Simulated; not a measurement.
# Zn2Y2Br8, PBEsol with spin-orbit coupling: a self-consistent calculation at fixed positions

Program: an electronic-structure code (development build), plane waves with its own PAW datasets. The cell is a known structure type with other elements put in, at an estimated volume. It was generated, and needn't be a real material.

## Input

Lengths are in Å, energies in eV and positions fractional. Keys for the starting density, mixing and convergence are left out.

```yaml
crystal:
  lattice:
    - [-4.683085, 4.683085, 4.135626]
    - [4.683085, -4.683085, 4.135626]
    - [4.683085, 4.683085, -4.135626]
  atoms:
    - { symbol: Zn, position: [0.5, 0.5, 0.0] }
    - { symbol: Zn, position: [0.25, 0.75, 0.5] }
    - { symbol: "Y", position: [0.0, 0.0, 0.0] }
    - { symbol: "Y", position: [0.75, 0.25, 0.5] }
    - { symbol: Br, position: [0.54, 0.35, 0.19] }
    - { symbol: Br, position: [0.1, 0.41, 0.31] }
    - { symbol: Br, position: [0.16, 0.35, 0.81] }
    - { symbol: Br, position: [0.1, 0.79, 0.69] }
    - { symbol: Br, position: [0.21, 0.9, 0.31] }
    - { symbol: Br, position: [0.65, 0.46, 0.81] }
    - { symbol: Br, position: [0.59, 0.9, 0.69] }
    - { symbol: Br, position: [0.65, 0.84, 0.19] }
kpoints:
  mp_grid: { grid: [3, 3, 3], shift: [0.5, 0.5, 0.5] }
magnetization:
  noncollinear: true
  spin_orbit: true
scf:
  occupations: { method: gaussian, width: 0.0126 }
hamiltonian:
  pseudopotentials: { kind: paw_fr }
  xc: pbesol
basis:
  ecutwfc: 420
```

## Result

- Free energy: -36056.9394 eV per cell, -3004.7449 eV per atom (its zero depends on the PAW datasets)
- Energy extrapolated to zero smearing: -36056.9371 eV per cell
- Valence electrons: 102
- k-points at the start of the run: 6
- Spin: spinor wavefunctions, with every site's spin moment under 0.01 μB

Electrons near each atom are the smooth valence density's integral over a sphere (radii in Å: Zn 1.40, Y 1.40, Br 1.40). The spheres may overlap, only waves up to 11 Å⁻¹ are summed, and the values aren't ionic charges.

| Atom | Electrons |
|---|---|
| Zn 1 | 12.30 |
| Zn 2 | 12.30 |
| Y 3 | 8.71 |
| Y 4 | 8.71 |
| Br 5 | 6.23 |
| Br 6 | 6.23 |
| Br 7 | 6.23 |
| Br 8 | 6.23 |
| Br 9 | 6.23 |
| Br 10 | 6.23 |
| Br 11 | 6.23 |
| Br 12 | 6.23 |

Long-wave Fourier components of the smooth valence density, as its integral over the cell times exp(-iG·r), in electrons:

| h k l | d, Å | Re | Im |
|---|---|---|---|
| 0 1 0 | 6.200 | -5.42 | 5.42 |
| 0 1 -1 | 6.200 | -5.42 | -5.42 |
| 1 0 0 | 6.200 | -5.42 | -5.42 |
| 1 0 -1 | 6.200 | -5.42 | 5.42 |
| 1 -1 1 | 4.683 | 40.2 | 0.00 |
| 1 -1 -1 | 4.683 | 40.2 | 0.00 |
| 0 1 1 | 3.737 | -8.21 | -8.21 |
| 0 1 -2 | 3.737 | -8.21 | 8.21 |
| 1 0 1 | 3.737 | -8.21 | 8.21 |
| 1 0 -2 | 3.737 | -8.21 | -8.21 |
| 1 -2 0 | 3.737 | -8.21 | 8.21 |
| 1 -2 1 | 3.737 | -8.21 | -8.21 |
| 2 -1 0 | 3.737 | -8.21 | 8.21 |
| 2 -1 -1 | 3.737 | -8.21 | -8.21 |

A later search on this cell and these settings reached a lower state, so the state above isn't the ground state.
